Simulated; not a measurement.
# Os2Cr6, PBEsol: a self-consistent calculation at fixed positions

Program: an electronic-structure code (development build), plane waves with its own PAW datasets. The cell is strained, with displaced atoms. It was generated, and needn't be a real material.

## Input

Lengths are in Å, energies in eV and positions fractional. Keys for the starting density, mixing and convergence are left out.

```yaml
crystal:
  lattice:
    - [4.68237, -0.001706, -0.006361]
    - [-0.001706, 4.680136, -0.000887]
    - [-0.006361, -0.000887, 4.696683]
  atoms:
    - { symbol: Os, position: [0.045889, 0.985038, 0.017788] }
    - { symbol: Os, position: [0.503286, 0.466894, 0.499786] }
    - { symbol: Cr, position: [0.223705, 0.97274, 0.486427] }
    - { symbol: Cr, position: [0.492754, 0.797289, 0.017625] }
    - { symbol: Cr, position: [0.695651, 0.038195, 0.520781] }
    - { symbol: Cr, position: [0.501695, 0.272656, 0.068848] }
    - { symbol: Cr, position: [0.057785, 0.484273, 0.751386] }
    - { symbol: Cr, position: [0.040476, 0.42589, 0.229697] }
kpoints:
  mp_grid: { grid: [4, 4, 4], shift: [0.5, 0.0, 0.0] }
magnetization:
  spin_polarized: false
scf:
  occupations: { method: fermi_dirac }
  lower_state_search: "off"
hamiltonian:
  pseudopotentials: { kind: paw }
  xc: pbesol
basis:
  ecutwfc: 420
```

## Result

- Free energy: -42593.9813 eV per cell, -5324.2477 eV per atom (its zero depends on the PAW datasets)
- Energy extrapolated to zero smearing: -42593.8223 eV per cell
- Valence electrons: 116
- k-points at the start of the run: 32
- Spin: not polarised

Electrons near each atom are the smooth valence density's integral over a sphere (radii in Å: Os 1.40, Cr 1.40). The spheres may overlap, only waves up to 11 Å⁻¹ are summed, and the values aren't ionic charges.

| Atom | Electrons |
|---|---|
| Os 1 | 15.33 |
| Os 2 | 15.39 |
| Cr 3 | 14.09 |
| Cr 4 | 14.00 |
| Cr 5 | 14.08 |
| Cr 6 | 14.32 |
| Cr 7 | 13.88 |
| Cr 8 | 14.19 |

Long-wave Fourier components of the smooth valence density, as its integral over the cell times exp(-iG·r), in electrons:

| h k l | d, Å | Re | Im |
|---|---|---|---|
| 0 0 1 | 4.697 | 0.51 | -7.02 |
| 1 0 0 | 4.682 | -3.65 | -11.4 |
| 0 1 0 | 4.680 | 2.79 | -9.03 |
| 1 0 -1 | 3.321 | 4.83 | -6.73 |
| 0 1 -1 | 3.316 | 6.60 | 5.09 |
| 0 1 1 | 3.315 | -5.48 | 2.11 |
| 1 0 1 | 3.312 | 2.13 | 0.16 |
| 1 -1 0 | 3.311 | -5.17 | 2.94 |
| 1 1 0 | 3.309 | 1.39 | 1.17 |
| 1 -1 -1 | 2.708 | 4.54 | 4.38 |
| 1 1 -1 | 2.708 | -0.78 | -2.76 |
| 1 -1 1 | 2.704 | -1.36 | -1.58 |
| 1 1 1 | 2.702 | -7.59 | -5.87 |
| 0 0 2 | 2.348 | 25.6 | -11.6 |

This state isn't known to be the ground state.
